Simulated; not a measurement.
# Cd2Hg6O8, r2SCAN: a self-consistent calculation at fixed positions

Program: an electronic-structure code (development build), plane waves with its own PAW datasets. The cell is a known structure type with other elements put in, at an estimated volume. It was generated, and needn't be a real material.

## Input

Lengths are in Å, energies in eV and positions fractional. Keys for the starting density, mixing and convergence are left out.

```yaml
crystal:
  lattice:
    - [6.451342, 0.0, 0.0]
    - [0.0, 6.451342, 0.0]
    - [0.0, 0.0, 6.451342]
  atoms:
    - { symbol: Cd, position: [0.0, 0.0, 0.0] }
    - { symbol: Cd, position: [0.5, 0.5, 0.5] }
    - { symbol: Hg, position: [0.25, 0.0, 0.5] }
    - { symbol: Hg, position: [0.5, 0.75, 0.0] }
    - { symbol: Hg, position: [0.75, 0.0, 0.5] }
    - { symbol: Hg, position: [0.5, 0.25, 0.0] }
    - { symbol: Hg, position: [0.0, 0.5, 0.75] }
    - { symbol: Hg, position: [0.0, 0.5, 0.25] }
    - { symbol: O, position: [0.25, 0.25, 0.25] }
    - { symbol: O, position: [0.25, 0.75, 0.75] }
    - { symbol: O, position: [0.75, 0.75, 0.25] }
    - { symbol: O, position: [0.75, 0.25, 0.75] }
    - { symbol: O, position: [0.75, 0.75, 0.75] }
    - { symbol: O, position: [0.75, 0.25, 0.25] }
    - { symbol: O, position: [0.25, 0.25, 0.75] }
    - { symbol: O, position: [0.25, 0.75, 0.25] }
kpoints:
  mp_grid: { grid: [3, 3, 3], shift: [0.0, 0.0, 0.0] }
magnetization:
  spin_polarized: false
scf:
  occupations: { method: fermi_dirac }
  lower_state_search: "off"
hamiltonian:
  pseudopotentials: { kind: paw }
  xc: r2scan
basis:
  ecutwfc: 500
```

## Result

- Free energy: -104035.5935 eV per cell, -6502.2246 eV per atom (its zero depends on the PAW datasets)
- Energy extrapolated to zero smearing: -104035.5289 eV per cell
- Valence electrons: 208
- k-points at the start of the run: 4
- Spin: not polarised

Electrons near each atom are the smooth valence density's integral over a sphere (radii in Å: Cd 1.40, Hg 1.40, O 0.95). The spheres may overlap, only waves up to 11 Å⁻¹ are summed, and the values aren't ionic charges.

| Atom | Electrons |
|---|---|
| Cd 1 | 18.27 |
| Cd 2 | 18.27 |
| Hg 3 | 18.50 |
| Hg 4 | 18.50 |
| Hg 5 | 18.50 |
| Hg 6 | 18.50 |
| Hg 7 | 18.50 |
| Hg 8 | 18.50 |
| O 9 | 5.51 |
| O 10 | 5.51 |
| O 11 | 5.51 |
| O 12 | 5.51 |
| O 13 | 5.51 |
| O 14 | 5.51 |
| O 15 | 5.51 |
| O 16 | 5.51 |

Long-wave Fourier components of the smooth valence density, as its integral over the cell times exp(-iG·r), in electrons:

| h k l | d, Å | Re | Im |
|---|---|---|---|
| 0 1 1 | 4.562 | 0.85 | 0.00 |
| 0 1 -1 | 4.562 | 0.85 | 0.00 |
| 1 0 1 | 4.562 | 0.85 | 0.00 |
| 1 0 -1 | 4.562 | 0.85 | 0.00 |
| 1 1 0 | 4.562 | 0.85 | 0.00 |
| 1 -1 0 | 4.562 | 0.85 | 0.00 |
| 0 0 2 | 3.226 | 16.9 | 0.00 |
| 0 2 0 | 3.226 | 16.9 | 0.00 |
| 2 0 0 | 3.226 | 16.9 | 0.00 |
| 0 1 2 | 2.885 | 48.4 | 0.00 |
| 0 1 -2 | 2.885 | 48.4 | 0.00 |
| 0 2 1 | 2.885 | -48.4 | 0.00 |
| 0 2 -1 | 2.885 | -48.4 | 0.00 |
| 1 0 2 | 2.885 | -48.4 | 0.00 |

This state isn't known to be the ground state.
